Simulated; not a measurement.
# Ge8Li8, PBEsol: a self-consistent calculation at fixed positions

Program: an electronic-structure code (development build), plane waves with its own PAW datasets. The cell is strained, with displaced atoms. It was generated, and needn't be a real material.

## Input

Lengths are in Å, energies in eV and positions fractional. Keys for the starting density, mixing and convergence are left out.

```yaml
crystal:
  lattice:
    - [-0.023257, 0.00794, 5.711079]
    - [4.792422, -4.78215, 2.829208]
    - [4.916595, 4.883066, -2.868469]
  atoms:
    - { symbol: Ge, position: [0.547057, 0.133189, 0.051913] }
    - { symbol: Ge, position: [0.2127, 0.447518, 0.217263] }
    - { symbol: Ge, position: [0.143118, 0.355835, 0.426976] }
    - { symbol: Ge, position: [0.969838, 0.064348, 0.383609] }
    - { symbol: Ge, position: [0.428278, 0.845878, 0.919873] }
    - { symbol: Ge, position: [0.83601, 0.511844, 0.884384] }
    - { symbol: Ge, position: [0.834815, 0.648318, 0.54696] }
    - { symbol: Ge, position: [0.019728, 0.96658, 0.653686] }
    - { symbol: Li, position: [0.925438, 0.180782, 0.940047] }
    - { symbol: Li, position: [0.623218, 0.554276, 0.150215] }
    - { symbol: Li, position: [0.715075, 0.337818, 0.518668] }
    - { symbol: Li, position: [0.538205, 0.958735, 0.310083] }
    - { symbol: Li, position: [0.053785, 0.769423, 0.010068] }
    - { symbol: Li, position: [0.383426, 0.44697, 0.802881] }
    - { symbol: Li, position: [0.285444, 0.66474, 0.399027] }
    - { symbol: Li, position: [0.501494, 0.026224, 0.719242] }
kpoints:
  mp_grid: { grid: [4, 3, 3], shift: [0.0, 0.0, 0.5] }
magnetization:
  spin_polarized: false
scf:
  occupations: { method: fermi_dirac }
  lower_state_search: "off"
hamiltonian:
  pseudopotentials: { kind: paw }
  xc: pbesol
basis:
  ecutwfc: 420
```

## Result

- Free energy: -35651.9468 eV per cell, -2228.2467 eV per atom (its zero depends on the PAW datasets)
- Energy extrapolated to zero smearing: -35651.8928 eV per cell
- Valence electrons: 136
- k-points at the start of the run: 19
- Spin: not polarised

Electrons near each atom are the smooth valence density's integral over a sphere (radii in Å: Ge 1.40, Li 1.40). The spheres may overlap, only waves up to 11 Å⁻¹ are summed, and the values aren't ionic charges.

| Atom | Electrons |
|---|---|
| Ge 1 | 12.95 |
| Ge 2 | 13.49 |
| Ge 3 | 13.42 |
| Ge 4 | 13.24 |
| Ge 5 | 13.12 |
| Ge 6 | 12.95 |
| Ge 7 | 12.84 |
| Ge 8 | 13.26 |
| Li 9 | 2.85 |
| Li 10 | 2.75 |
| Li 11 | 2.92 |
| Li 12 | 2.74 |
| Li 13 | 2.73 |
| Li 14 | 2.70 |
| Li 15 | 3.18 |
| Li 16 | 2.83 |

Long-wave Fourier components of the smooth valence density, as its integral over the cell times exp(-iG·r), in electrons:

| h k l | d, Å | Re | Im |
|---|---|---|---|
| 0 0 1 | 6.924 | -3.76 | -1.89 |
| 0 1 0 | 6.781 | -1.44 | -3.83 |
| 1 0 -1 | 4.940 | -20.4 | 1.14 |
| 1 0 0 | 4.924 | 19.0 | -0.43 |
| 1 1 -1 | 4.911 | -25.6 | -8.38 |
| 1 1 0 | 4.905 | -15.4 | -2.60 |
| 0 1 1 | 4.854 | -18.3 | 10.3 |
| 0 1 -1 | 4.836 | 20.3 | -5.87 |
| 1 0 -2 | 3.483 | -5.78 | 9.45 |
| 1 1 -2 | 3.470 | -37.6 | -6.44 |
| 1 0 1 | 3.466 | -49.3 | 2.13 |
| 1 1 1 | 3.463 | 13.4 | 3.05 |
| 0 0 2 | 3.462 | 18.4 | 14.5 |
| 1 -1 -1 | 3.450 | -59.2 | -5.59 |

This state isn't known to be the ground state.
